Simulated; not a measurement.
# Mg4Si2, r2SCAN: a self-consistent calculation at fixed positions

Program: an electronic-structure code (development build), plane waves with its own PAW datasets. The cell is strained, with displaced atoms. It was generated, and needn't be a real material.

## Input

Lengths are in Å, energies in eV and positions fractional. Keys for the starting density, mixing and convergence are left out.

```yaml
crystal:
  lattice:
    - [-3.116996, 6.253611, 3.124341]
    - [3.137343, 0.003876, 3.136936]
    - [3.13789, 3.135588, 0.003329]
  atoms:
    - { symbol: Mg, position: [0.156579, 0.310478, 0.302645] }
    - { symbol: Mg, position: [0.641632, 0.785569, 0.312461] }
    - { symbol: Mg, position: [0.424691, 0.076346, 0.759691] }
    - { symbol: Mg, position: [0.838234, 0.658127, 0.753168] }
    - { symbol: Si, position: [0.033505, 0.084084, 0.009575] }
    - { symbol: Si, position: [0.521331, 0.517845, 0.924904] }
kpoints:
  mp_grid: { grid: [3, 5, 5], shift: [0.0, 0.5, 0.5] }
magnetization:
  spin_polarized: false
scf:
  occupations: { method: fermi_dirac }
  lower_state_search: "off"
hamiltonian:
  pseudopotentials: { kind: paw }
  xc: r2scan
basis:
  ecutwfc: 500
```

## Result

- Free energy: -8982.3277 eV per cell, -1497.0546 eV per atom (its zero depends on the PAW datasets)
- Energy extrapolated to zero smearing: -8982.3158 eV per cell
- Valence electrons: 48
- k-points at the start of the run: 38
- Spin: not polarised

Electrons near each atom are the smooth valence density's integral over a sphere (radii in Å: Mg 1.40, Si 1.40). The spheres may overlap, only waves up to 11 Å⁻¹ are summed, and the values aren't ionic charges.

| Atom | Electrons |
|---|---|
| Mg 1 | 9.06 |
| Mg 2 | 9.20 |
| Mg 3 | 9.08 |
| Mg 4 | 9.11 |
| Si 5 | 3.32 |
| Si 6 | 3.70 |

Long-wave Fourier components of the smooth valence density, as the integral over the cell of the density times exp(-iG·r), in electrons:

| h k l | d, Å | Re | Im |
|---|---|---|---|
| 1 0 0 | 7.214 | -3.99 | 2.86 |
| 0 1 1 | 3.784 | -2.43 | 1.29 |
| 0 1 0 | 3.780 | 1.17 | 2.61 |
| 1 0 1 | 3.779 | -3.46 | -3.92 |
| 1 1 1 | 3.623 | 3.01 | -0.95 |
| 0 0 1 | 3.618 | -1.43 | 1.80 |
| 1 -1 0 | 3.617 | 11.4 | -0.28 |
| 2 0 0 | 3.607 | -0.12 | -2.74 |
| 1 -1 -1 | 3.132 | -24.1 | 4.35 |
| 1 1 0 | 3.132 | -25.7 | -6.09 |
| 2 0 1 | 3.130 | -21.0 | 10.1 |
| 2 1 1 | 2.875 | 3.66 | 0.32 |
| 1 0 -1 | 2.872 | 3.46 | 2.41 |
| 2 -1 0 | 2.871 | 7.82 | 6.14 |

This state isn't known to be the ground state.
